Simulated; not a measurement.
# Ti2O4, a composed functional: a self-consistent calculation at fixed positions

Program: an electronic-structure code (development build), plane waves with its own PAW datasets. The cell is strained, with displaced atoms. It was generated, and needn't be a real material.

## Input

Lengths are in Å, energies in eV and positions fractional. Keys for the starting density, mixing and convergence are left out.

```yaml
crystal:
  lattice:
    - [-1.8717908, 1.8662065, 4.71093268]
    - [1.85021282, -1.89271154, 4.71289107]
    - [1.87821633, 1.89913707, -4.72146781]
  atoms:
    - { symbol: Ti, position: [0.99259961, 0.99377467, 0.98901766], spin: 1.0 }
    - { symbol: Ti, position: [0.74902056, 0.25102905, 0.49715116], spin: 1.0 }
    - { symbol: O, position: [0.17800134, 0.17512428, 0.99802558], spin: 0.0 }
    - { symbol: O, position: [0.92774169, 0.42832703, 0.49868432], spin: 0.0 }
    - { symbol: O, position: [0.57392094, 0.07034629, 0.50297206], spin: 0.0 }
    - { symbol: O, position: [0.81804123, 0.8180406, 0.99400903], spin: 0.0 }
kpoints:
  mp_grid: { grid: [5, 5, 7], shift: [0.0, 0.0, 0.0] }
magnetization:
  spin_polarized: true
scf:
  occupations: { method: cold, width: 0.0626 }
hamiltonian:
  pseudopotentials: { kind: paw }
  xc:
    exchange: { pbe: { weight: 1.0, kappa: 0.637, mu: 0.2263 } }
    correlation: { pbe: { weight: 1.0, beta: 0.0793 } }
basis:
  ecutwfc: 420
```

## Result

- Free energy: -7264.7346 eV per cell, -1210.7891 eV per atom (its zero depends on the PAW datasets)
- Energy extrapolated to zero smearing: -7264.7346 eV per cell
- Valence electrons: 48
- k-points at the start of the run: 88
- Spin: collinear, with every site's spin moment under 0.01 μB

Electrons near each atom are the smooth valence density's integral over a sphere (radii in Å: Ti 1.40, O 0.95). The spheres may overlap, only waves up to 11 Å⁻¹ are summed, and the values aren't ionic charges.

| Atom | Electrons |
|---|---|
| Ti 1 | 13.24 |
| Ti 2 | 13.17 |
| O 3 | 5.91 |
| O 4 | 5.95 |
| O 5 | 5.90 |
| O 6 | 5.95 |

Long-wave Fourier components of the smooth valence density, as its integral over the cell times exp(-iG·r), in electrons:

| h k l | d, Å | Re | Im |
|---|---|---|---|
| 1 1 -1 | 4.712 | 0.09 | 0.28 |
| 0 1 -1 | 3.503 | 12.5 | 11.9 |
| 1 0 0 | 3.490 | 12.1 | 12.7 |
| 1 0 -1 | 3.472 | 12.1 | -12.4 |
| 0 1 0 | 3.462 | 12.1 | -11.7 |
| 0 0 1 | 2.654 | -0.02 | 0.59 |
| 1 -1 0 | 2.645 | 0.00 | -0.04 |
| 1 2 -2 | 2.419 | -1.94 | 1.40 |
| 2 1 -2 | 2.408 | -1.34 | -1.54 |
| 2 1 -1 | 2.405 | -1.61 | 1.77 |
| 1 2 -1 | 2.397 | -1.34 | -1.42 |
| 2 2 -2 | 2.356 | 8.17 | -0.06 |
| 1 1 -2 | 2.320 | 2.31 | -0.49 |
| 0 2 -1 | 2.307 | 2.28 | -0.27 |

This state isn't known to be the ground state.
